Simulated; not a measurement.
# Sb2I2Ag2Cl2, r2SCAN: a self-consistent calculation at fixed positions

Program: an electronic-structure code (development build), plane waves with its own PAW datasets. The cell is a known structure type with other elements put in, at an estimated volume. It was generated, and needn't be a real material.

## Input

Lengths are in Å, energies in eV and positions fractional. Keys for the starting density, mixing and convergence are left out.

```yaml
crystal:
  lattice:
    - [4.622137, 0.0, 0.0]
    - [2.311069, -7.491886, 0.0]
    - [0.0, 0.0, -7.307875]
  atoms:
    - { symbol: Sb, position: [0.39647, 0.20706, 0.25] }
    - { symbol: Sb, position: [0.60353, 0.79294, 0.75] }
    - { symbol: I, position: [0.29755, 0.4049, 0.75] }
    - { symbol: I, position: [0.70245, 0.5951, 0.25] }
    - { symbol: Ag, position: [0.88317, 0.23366, 0.75] }
    - { symbol: Ag, position: [0.11683, 0.76634, 0.25] }
    - { symbol: Cl, position: [0.0, 0.0, 0.5] }
    - { symbol: Cl, position: [0.0, 0.0, 0.0] }
kpoints:
  mp_grid: { grid: [4, 3, 3], shift: [0.5, 0.5, 0.5] }
magnetization:
  spin_polarized: false
scf:
  occupations: { method: fermi_dirac }
  lower_state_search: "off"
hamiltonian:
  pseudopotentials: { kind: paw }
  xc: r2scan
basis:
  ecutwfc: 500
```

## Result

- Free energy: -45427.5869 eV per cell, -5678.4484 eV per atom (its zero depends on the PAW datasets)
- Energy extrapolated to zero smearing: -45427.4621 eV per cell
- Valence electrons: 116
- k-points at the start of the run: 12
- Spin: not polarised

Electrons near each atom are the smooth valence density's integral over a sphere (radii in Å: Sb 1.40, I 1.40, Ag 1.40, Cl 1.28). The spheres may overlap, only waves up to 11 Å⁻¹ are summed, and the values aren't ionic charges.

| Atom | Electrons |
|---|---|
| Sb 1 | 12.69 |
| Sb 2 | 12.69 |
| I 3 | 15.11 |
| I 4 | 15.11 |
| Ag 5 | 18.10 |
| Ag 6 | 18.10 |
| Cl 7 | 6.17 |
| Cl 8 | 6.17 |

Long-wave Fourier components of the smooth valence density, as its integral over the cell times exp(-iG·r), in electrons:

| h k l | d, Å | Re | Im |
|---|---|---|---|
| 0 1 0 | 7.492 | -2.22 | 0.00 |
| 0 1 1 | 5.231 | 25.0 | 0.00 |
| 0 1 -1 | 5.231 | -25.0 | 0.00 |
| 1 0 0 | 4.417 | 7.57 | 0.00 |
| 1 1 0 | 4.417 | 7.57 | 0.00 |
| 1 0 1 | 3.780 | -9.04 | 0.00 |
| 1 0 -1 | 3.780 | 9.04 | 0.00 |
| 1 1 1 | 3.780 | 9.03 | 0.00 |
| 1 1 -1 | 3.780 | -9.03 | 0.00 |
| 0 2 0 | 3.746 | -28.1 | 0.00 |
| 0 0 2 | 3.654 | -63.2 | 0.00 |
| 1 2 0 | 3.392 | 16.5 | 0.00 |
| 1 -1 0 | 3.392 | 16.5 | 0.00 |
| 0 2 1 | 3.333 | -24.7 | 0.00 |

This state isn't known to be the ground state.
